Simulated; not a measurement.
# N8Be4Si4, r2SCAN: a self-consistent calculation at fixed positions

Program: an electronic-structure code (development build), plane waves with its own PAW datasets. The cell is a slab in vacuum. It was generated, and needn't be a real material.

## Input

Lengths are in Å, energies in eV and positions fractional. Keys for the starting density, mixing and convergence are left out.

```yaml
crystal:
  lattice:
    - [4.951377, 0.0, 0.0]
    - [0.441174, -5.675934, 0.0]
    - [0.0, 0.0, 20.1915267]
  atoms:
    - { symbol: "N", position: [0.131058, 0.825182, 0.43614444] }
    - { symbol: "N", position: [0.924801, 0.076153, 0.54828942] }
    - { symbol: "N", position: [0.391039, 0.331419, 0.54154773] }
    - { symbol: "N", position: [0.589252, 0.622951, 0.42617174] }
    - { symbol: Be, position: [0.078908, 0.29222, 0.57903134] }
    - { symbol: Be, position: [0.902243, 0.58704, 0.45174016] }
    - { symbol: Be, position: [0.381433, 0.852454, 0.4594814] }
    - { symbol: Be, position: [0.611264, 0.043176, 0.56809541] }
    - { symbol: "N", position: [0.084968, 0.355424, 0.42096866] }
    - { symbol: "N", position: [0.936067, 0.53736, 0.53937203] }
    - { symbol: "N", position: [0.408008, 0.804496, 0.53937457] }
    - { symbol: "N", position: [0.577449, 0.11013, 0.42519247] }
    - { symbol: Si, position: [0.092352, 0.772104, 0.56513394] }
    - { symbol: Si, position: [0.901181, 0.083627, 0.44838325] }
    - { symbol: Si, position: [0.43056, 0.336127, 0.44908116] }
    - { symbol: Si, position: [0.561526, 0.572795, 0.57551728] }
kpoints:
  mp_grid: { grid: [4, 3, 1], shift: [0.5, 0.5, 0.0] }
magnetization:
  spin_polarized: false
scf:
  occupations: { method: fermi_dirac }
  lower_state_search: "off"
hamiltonian:
  pseudopotentials: { kind: paw }
  xc: r2scan
efield:
  axis: 3
  dipole_correction: true
basis:
  ecutwfc: 500
```

## Result

- Free energy: -6010.5056 eV per cell, -375.6566 eV per atom (its zero depends on the PAW datasets)
- Energy extrapolated to zero smearing: -6010.3998 eV per cell
- Valence electrons: 64
- k-points at the start of the run: 6
- Spin: not polarised

Electrons near each atom are the smooth valence density's integral over a sphere (radii in Å: N 1.02, Be 1.31, Si 1.40). The spheres may overlap, only waves up to 11 Å⁻¹ are summed, and the values aren't ionic charges.

| Atom | Electrons |
|---|---|
| N 1 | 5.13 |
| N 2 | 5.15 |
| N 3 | 5.12 |
| N 4 | 4.85 |
| Be 5 | 3.16 |
| Be 6 | 3.62 |
| Be 7 | 4.73 |
| Be 8 | 2.61 |
| N 9 | 4.97 |
| N 10 | 5.16 |
| N 11 | 5.42 |
| N 12 | 5.39 |
| Si 13 | 5.04 |
| Si 14 | 4.78 |
| Si 15 | 5.65 |
| Si 16 | 4.72 |

Long-wave Fourier components of the smooth valence density, as its integral over the cell times exp(-iG·r), in electrons:

| h k l | d, Å | Re | Im |
|---|---|---|---|
| 0 0 1 | 20.192 | -58.5 | -2.23 |
| 0 0 2 | 10.096 | 43.7 | 3.66 |
| 0 0 3 | 6.731 | -24.1 | -3.53 |
| 0 1 0 | 5.676 | -2.22 | 0.51 |
| 0 1 1 | 5.464 | 0.68 | -1.06 |
| 0 1 -1 | 5.464 | 3.08 | -0.03 |
| 0 0 4 | 5.048 | 4.97 | 1.37 |
| 0 1 2 | 4.948 | 0.72 | 1.51 |
| 0 1 -2 | 4.948 | -2.84 | -0.22 |
| 1 0 0 | 4.936 | -0.33 | -2.56 |
| 1 0 1 | 4.795 | 0.28 | 3.16 |
| 1 0 -1 | 4.795 | 0.11 | 1.81 |
| 1 0 2 | 4.435 | -0.07 | -3.54 |
| 1 0 -2 | 4.435 | 0.29 | -0.98 |

This state isn't known to be the ground state.
